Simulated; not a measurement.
# Mn2Y2Au2, PBE: a self-consistent calculation at fixed positions

Program: an electronic-structure code (development build), plane waves with its own PAW datasets. The cell is a known structure type with other elements put in, at an estimated volume. It was generated, and needn't be a real material.

## Input

Lengths are in Å, energies in eV and positions fractional. Keys for the starting density, mixing and convergence are left out.

```yaml
crystal:
  lattice:
    - [4.234351, 0.0, 0.0]
    - [-2.117175, 3.667059, 0.0]
    - [0.0, 0.0, 7.451589]
  atoms:
    - { symbol: Mn, position: [0.3333, 0.6667, 0.775] }
    - { symbol: Mn, position: [0.6666, 0.3333, 0.275] }
    - { symbol: "Y", position: [0.0, 0.0, 0.0] }
    - { symbol: "Y", position: [0.0, 0.0, 0.5] }
    - { symbol: Au, position: [0.3333, 0.6667, 0.234] }
    - { symbol: Au, position: [0.6666, 0.3333, 0.734] }
kpoints:
  mp_grid: { grid: [5, 5, 3], shift: [0.0, 0.0, 0.5] }
magnetization:
  spin_polarized: false
scf:
  occupations: { method: fermi_dirac }
  lower_state_search: "off"
hamiltonian:
  pseudopotentials: { kind: paw }
  xc: pbe
basis:
  ecutwfc: 420
```

## Result

- Free energy: -41793.2303 eV per cell, -6965.5384 eV per atom (its zero depends on the PAW datasets)
- Energy extrapolated to zero smearing: -41793.0212 eV per cell
- Valence electrons: 90
- k-points at the start of the run: 24
- Spin: not polarised

Electrons near each atom are the smooth valence density's integral over a sphere (radii in Å: Mn 1.40, Y 1.40, Au 1.40). The spheres may overlap, only waves up to 11 Å⁻¹ are summed, and the values aren't ionic charges.

| Atom | Electrons |
|---|---|
| Mn 1 | 14.70 |
| Mn 2 | 14.70 |
| Y 3 | 8.93 |
| Y 4 | 8.93 |
| Au 5 | 18.13 |
| Au 6 | 18.13 |

Long-wave Fourier components of the smooth valence density, as its integral over the cell times exp(-iG·r), in electrons:

| h k l | d, Å | Re | Im |
|---|---|---|---|
| 0 0 2 | 3.726 | -36.1 | 1.74 |
| 0 1 0 | 3.667 | -12.3 | 0.00 |
| 1 -1 0 | 3.667 | -12.3 | -0.01 |
| 1 0 0 | 3.667 | -12.3 | -0.01 |
| 0 1 1 | 3.290 | 2.89 | 5.18 |
| 0 1 -1 | 3.290 | -2.89 | 5.18 |
| 1 -1 1 | 3.290 | 2.89 | 5.18 |
| 1 -1 -1 | 3.290 | -2.89 | 5.17 |
| 1 0 1 | 3.290 | -2.89 | -5.18 |
| 1 0 -1 | 3.290 | 2.89 | -5.17 |
| 0 1 2 | 2.614 | 27.7 | -0.91 |
| 0 1 -2 | 2.614 | 27.7 | 0.91 |
| 1 -1 2 | 2.614 | 27.7 | -0.91 |
| 1 -1 -2 | 2.614 | 27.7 | 0.92 |

This state isn't known to be the ground state.
